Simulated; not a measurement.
# BaAl8Au4, a composed functional: a self-consistent calculation at fixed positions

Program: an electronic-structure code (development build), plane waves with its own PAW datasets. The cell is a known structure type with other elements put in, at an estimated volume. It was generated, and needn't be a real material.

## Input

Lengths are in Å, energies in eV and positions fractional. Keys for the starting density, mixing and convergence are left out.

```yaml
crystal:
  lattice:
    - [0.0, 0.0, 5.462434]
    - [4.72463, -4.72463, 2.731217]
    - [4.72463, 4.72463, -2.731217]
  atoms:
    - { symbol: Ba, position: [0.0, 0.0, 0.0] }
    - { symbol: Al, position: [0.5, 0.7807, 0.7807] }
    - { symbol: Al, position: [0.2807, 0.2193, 0.7807] }
    - { symbol: Al, position: [0.5, 0.2193, 0.2193] }
    - { symbol: Al, position: [0.7193, 0.7807, 0.2193] }
    - { symbol: Al, position: [0.0, 0.34049, 0.34049] }
    - { symbol: Al, position: [0.34049, 0.65951, 0.34049] }
    - { symbol: Al, position: [0.0, 0.65951, 0.65951] }
    - { symbol: Al, position: [0.65951, 0.34049, 0.65951] }
    - { symbol: Au, position: [0.5, 0.0, 0.5] }
    - { symbol: Au, position: [0.5, 0.5, 0.0] }
    - { symbol: Au, position: [0.0, 0.0, 0.5] }
    - { symbol: Au, position: [0.0, 0.5, 0.0] }
kpoints:
  mp_grid: { grid: [4, 3, 3], shift: [0.5, 0.0, 0.0] }
magnetization:
  spin_polarized: false
scf:
  occupations: { method: fermi_dirac, width: 0.1481 }
  lower_state_search: "off"
hamiltonian:
  pseudopotentials: { kind: paw }
  xc: { exchange: r2scan, correlation: pbesol }
basis:
  ecutwfc: 500
```

## Result

- Free energy: -63026.2029 eV per cell, -4848.1695 eV per atom (its zero depends on the PAW datasets)
- Energy extrapolated to zero smearing: -63026.0936 eV per cell
- Valence electrons: 110
- k-points at the start of the run: 12
- Spin: not polarised

Electrons near each atom are the smooth valence density's integral over a sphere (radii in Å: Ba 1.40, Al 1.40, Au 1.40). The spheres may overlap, only waves up to 11 Å⁻¹ are summed, and the values aren't ionic charges.

| Atom | Electrons |
|---|---|
| Ba 1 | 7.52 |
| Al 2 | 2.04 |
| Al 3 | 2.04 |
| Al 4 | 2.04 |
| Al 5 | 2.04 |
| Al 6 | 1.91 |
| Al 7 | 1.91 |
| Al 8 | 1.91 |
| Al 9 | 1.91 |
| Au 10 | 18.05 |
| Au 11 | 18.05 |
| Au 12 | 18.05 |
| Au 13 | 18.05 |

Long-wave Fourier components of the smooth valence density, as its integral over the cell times exp(-iG·r), in electrons:

| h k l | d, Å | Re | Im |
|---|---|---|---|
| 0 0 1 | 6.682 | 4.82 | 0.00 |
| 0 1 0 | 6.682 | 4.82 | 0.00 |
| 1 0 0 | 4.729 | 3.97 | 0.00 |
| 1 0 -1 | 4.729 | 3.95 | 0.00 |
| 1 1 0 | 4.729 | 3.95 | 0.00 |
| 1 1 -1 | 4.729 | 3.96 | 0.00 |
| 0 1 1 | 4.725 | -53.6 | 0.00 |
| 0 1 -1 | 4.725 | -53.6 | 0.00 |
| 1 0 1 | 3.342 | 3.71 | 0.00 |
| 1 0 -2 | 3.342 | 3.71 | 0.00 |
| 1 1 1 | 3.342 | 3.72 | 0.00 |
| 1 1 -2 | 3.342 | 3.72 | 0.00 |
| 1 2 0 | 3.342 | 3.71 | 0.00 |
| 1 2 -1 | 3.342 | 3.72 | 0.00 |

This state isn't known to be the ground state.
